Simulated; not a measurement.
# Sr2MoMgO6, PBEsol +U: a self-consistent calculation at fixed positions

Program: an electronic-structure code (development build), plane waves with its own PAW datasets. The cell is strained, with displaced atoms. It was generated, and needn't be a real material.

## Input

Lengths are in Å, energies in eV and positions fractional. Keys for the starting density, mixing and convergence are left out.

```yaml
crystal:
  lattice:
    - [0.220235, 5.72232, 0.119433]
    - [5.584061, 0.221646, 0.001745]
    - [2.901538, 2.885495, -3.938647]
  atoms:
    - { symbol: Sr, position: [0.239696, 0.766242, 0.495751] }
    - { symbol: Sr, position: [0.742783, 0.254558, 0.487509] }
    - { symbol: Mo, position: [0.968268, 0.971055, 0.012614] }
    - { symbol: Mg, position: [0.500786, 0.498791, 0.003458] }
    - { symbol: O, position: [0.241039, 0.275022, 0.478382] }
    - { symbol: O, position: [0.753679, 0.760156, 0.490091] }
    - { symbol: O, position: [0.200006, 0.263402, 0.990742] }
    - { symbol: O, position: [0.76143, 0.713746, 0.017954] }
    - { symbol: O, position: [0.274823, 0.801333, 0.975123] }
    - { symbol: O, position: [0.742899, 0.198313, 0.021607] }
kpoints:
  mp_grid: { grid: [4, 4, 5], shift: [0.0, 0.0, 0.0] }
magnetization:
  spin_polarized: true
scf:
  occupations: { method: cold, width: 0.0718 }
hamiltonian:
  pseudopotentials: { kind: paw }
  xc: pbesol
  hubbard:
    projectors: atomic
    sites: [{ species: Mo, l: d, u_eff: 3.71 }]
    double_counting: amf
basis:
  ecutwfc: 420
```

## Result

- Free energy: -17169.5559 eV per cell, -1716.9556 eV per atom (its zero depends on the PAW datasets)
- Energy extrapolated to zero smearing: -17169.5559 eV per cell
- Valence electrons: 80
- k-points at the start of the run: 42
- Spin: collinear, with every site's spin moment under 0.01 μB

Electrons near each atom are the smooth valence density's integral over a sphere (radii in Å: Sr 1.40, Mo 1.40, Mg 1.40, O 0.95). The spheres may overlap, only waves up to 11 Å⁻¹ are summed, and the values aren't ionic charges.

| Atom | Electrons |
|---|---|
| Sr 1 | 8.02 |
| Sr 2 | 8.04 |
| Mo 3 | 13.86 |
| Mg 4 | 9.88 |
| O 5 | 5.65 |
| O 6 | 5.70 |
| O 7 | 5.62 |
| O 8 | 5.72 |
| O 9 | 5.71 |
| O 10 | 5.82 |

Eigenvalues of the Hubbard occupation matrices (spin up; spin down):

- Mo 3 4d: 0.56 0.59 0.60 0.64 0.68; 0.56 0.59 0.60 0.64 0.68

Long-wave Fourier components of the smooth valence density, as its integral over the cell times exp(-iG·r), in electrons:

| h k l | d, Å | Re | Im |
|---|---|---|---|
| 1 0 0 | 4.740 | 3.46 | 2.20 |
| 0 1 1 | 4.575 | 2.30 | 1.20 |
| 0 1 0 | 4.566 | 3.50 | 1.57 |
| 1 0 1 | 4.553 | 4.73 | 1.54 |
| 1 1 1 | 4.151 | 14.9 | 0.06 |
| 0 0 1 | 3.997 | 15.3 | -2.80 |
| 1 -1 0 | 3.839 | 15.1 | 1.00 |
| 1 1 0 | 2.922 | 13.2 | 1.34 |
| 2 0 1 | 2.853 | 14.6 | 3.79 |
| 1 1 2 | 2.838 | 13.9 | -0.31 |
| 1 -1 -1 | 2.811 | 13.5 | 2.35 |
| 0 2 1 | 2.786 | 14.6 | -0.86 |
| 1 -1 1 | 2.728 | 13.3 | -0.60 |
| 2 1 1 | 2.521 | -5.60 | 2.82 |

This state isn't known to be the ground state.
